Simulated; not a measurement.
# Ga2BaB2, a composed functional: a self-consistent calculation at fixed positions

Program: an electronic-structure code (development build), plane waves with its own PAW datasets. The cell is a known structure type with other elements put in, then strained and with its atoms displaced. It was generated, and needn't be a real material.

## Input

Lengths are in Å, energies in eV and positions fractional. Keys for the starting density, mixing and convergence are left out.

```yaml
crystal:
  lattice:
    - [-0.007004, 4.051873, 0.023182]
    - [3.961203, -0.007004, 0.023818]
    - [1.942879, 1.989127, -5.891464]
  atoms:
    - { symbol: Ga, position: [0.715142, 0.268505, 0.500335] }
    - { symbol: Ga, position: [0.257841, 0.804708, 0.505171] }
    - { symbol: Ba, position: [0.948251, 0.004444, 0.012743] }
    - { symbol: B, position: [0.33532, 0.301761, 0.355633] }
    - { symbol: B, position: [0.709424, 0.690296, 0.61588] }
kpoints:
  mp_grid: { grid: [5, 5, 3], shift: [0.0, 0.0, 0.0] }
magnetization:
  spin_polarized: false
scf:
  occupations: { method: tetrahedron }
  lower_state_search: "off"
hamiltonian:
  pseudopotentials: { kind: paw }
  xc: { exchange: { slater: 0.17, rpbe: 0.83 }, correlation: pbesol }
basis:
  ecutwfc: 420
```

## Result

- Free energy: -13786.4969 eV per cell, -2757.2994 eV per atom (its zero depends on the PAW datasets)
- Valence electrons: 42
- k-points at the start of the run: 38
- Spin: not polarised

Electrons near each atom are the smooth valence density's integral over a sphere (radii in Å: Ga 1.40, Ba 1.40, B 1.15). The spheres may overlap, only waves up to 11 Å⁻¹ are summed, and the values aren't ionic charges.

| Atom | Electrons |
|---|---|
| Ga 1 | 12.56 |
| Ga 2 | 12.60 |
| Ba 3 | 7.37 |
| B 4 | 2.81 |
| B 5 | 2.77 |

Long-wave Fourier components of the smooth valence density, as its integral over the cell times exp(-iG·r), in electrons:

| h k l | d, Å | Re | Im |
|---|---|---|---|
| 0 0 1 | 5.914 | -19.4 | -0.52 |
| 1 0 0 | 3.846 | 0.42 | 1.56 |
| 1 0 1 | 3.820 | 6.16 | 1.50 |
| 0 1 0 | 3.769 | 5.71 | -0.71 |
| 0 1 1 | 3.743 | 0.48 | -0.07 |
| 0 0 2 | 2.957 | 20.9 | -1.22 |
| 1 0 -1 | 2.842 | 7.24 | 0.82 |
| 1 -1 0 | 2.837 | -11.3 | -4.88 |
| 1 1 1 | 2.827 | -11.2 | 3.36 |
| 0 1 -1 | 2.811 | 3.55 | 0.40 |
| 1 0 2 | 2.810 | 2.40 | 0.42 |
| 0 1 2 | 2.778 | 7.55 | -0.68 |
| 1 1 0 | 2.567 | 16.7 | -1.45 |
| 1 -1 1 | 2.559 | 16.7 | 5.69 |

This state isn't known to be the ground state.
